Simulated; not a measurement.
# Ti4O6, PBE: a self-consistent calculation at fixed positions

Program: an electronic-structure code (development build), plane waves with its own PAW datasets. The cell is strained, with displaced atoms. It was generated, and needn't be a real material.

## Input

Lengths are in Å, energies in eV and positions fractional. Keys for the starting density, mixing and convergence are left out.

```yaml
crystal:
  lattice:
    - [5.37235049, -0.04012484, 0.04134139]
    - [2.90576318, 4.46615419, 0.00891217]
    - [2.9598409, 1.55239898, 4.19122968]
  atoms:
    - { symbol: Ti, position: [0.09838833, 0.09569615, 0.10393382] }
    - { symbol: Ti, position: [0.39683636, 0.40730136, 0.39803487] }
    - { symbol: Ti, position: [0.9023285, 0.89920018, 0.90942103] }
    - { symbol: Ti, position: [0.59779959, 0.59353527, 0.61222183] }
    - { symbol: O, position: [0.69264945, 0.81530403, 0.24659015] }
    - { symbol: O, position: [0.24676946, 0.69640103, 0.80828053] }
    - { symbol: O, position: [0.8004128, 0.23783202, 0.68805596] }
    - { symbol: O, position: [0.29982366, 0.20593088, 0.74555996] }
    - { symbol: O, position: [0.75744537, 0.29657425, 0.19692852] }
    - { symbol: O, position: [0.19735925, 0.7563429, 0.30116057] }
kpoints:
  mp_grid: { grid: [4, 4, 4], shift: [0.5, 0.5, 0.0] }
magnetization:
  spin_polarized: false
scf:
  occupations: { method: fermi_dirac }
  lower_state_search: "off"
hamiltonian:
  pseudopotentials: { kind: paw }
  xc: pbe
basis:
  ecutwfc: 420
```

## Result

- Free energy: -13382.5513 eV per cell, -1338.2551 eV per atom (its zero depends on the PAW datasets)
- Energy extrapolated to zero smearing: -13382.5198 eV per cell
- Valence electrons: 84
- k-points at the start of the run: 32
- Spin: not polarised

Electrons near each atom are the smooth valence density's integral over a sphere (radii in Å: Ti 1.40, O 0.95). The spheres may overlap, only waves up to 11 Å⁻¹ are summed, and the values aren't ionic charges.

| Atom | Electrons |
|---|---|
| Ti 1 | 16.22 |
| Ti 2 | 15.80 |
| Ti 3 | 16.33 |
| Ti 4 | 15.43 |
| O 5 | 6.44 |
| O 6 | 6.48 |
| O 7 | 6.40 |
| O 8 | 6.44 |
| O 9 | 6.44 |
| O 10 | 6.53 |

Long-wave Fourier components of the smooth valence density, as its integral over the cell times exp(-iG·r), in electrons:

| h k l | d, Å | Re | Im |
|---|---|---|---|
| 1 1 1 | 4.472 | -0.07 | -0.04 |
| 0 1 0 | 4.203 | 0.60 | -0.03 |
| 1 0 0 | 4.202 | 0.42 | -0.32 |
| 0 0 1 | 4.173 | 0.61 | -0.33 |
| 1 0 1 | 3.734 | 19.4 | -0.54 |
| 0 1 1 | 3.675 | 19.6 | -0.27 |
| 1 1 0 | 3.654 | 20.6 | 0.91 |
| 2 1 1 | 2.680 | -28.9 | -0.42 |
| 1 1 2 | 2.673 | -28.4 | 0.81 |
| 1 2 1 | 2.658 | -28.3 | 1.55 |
| 1 -1 0 | 2.568 | 17.2 | 0.96 |
| 0 1 -1 | 2.548 | 17.0 | 2.19 |
| 1 0 -1 | 2.529 | 17.1 | 0.96 |
| 2 1 2 | 2.313 | 0.88 | 0.40 |

This state isn't known to be the ground state.
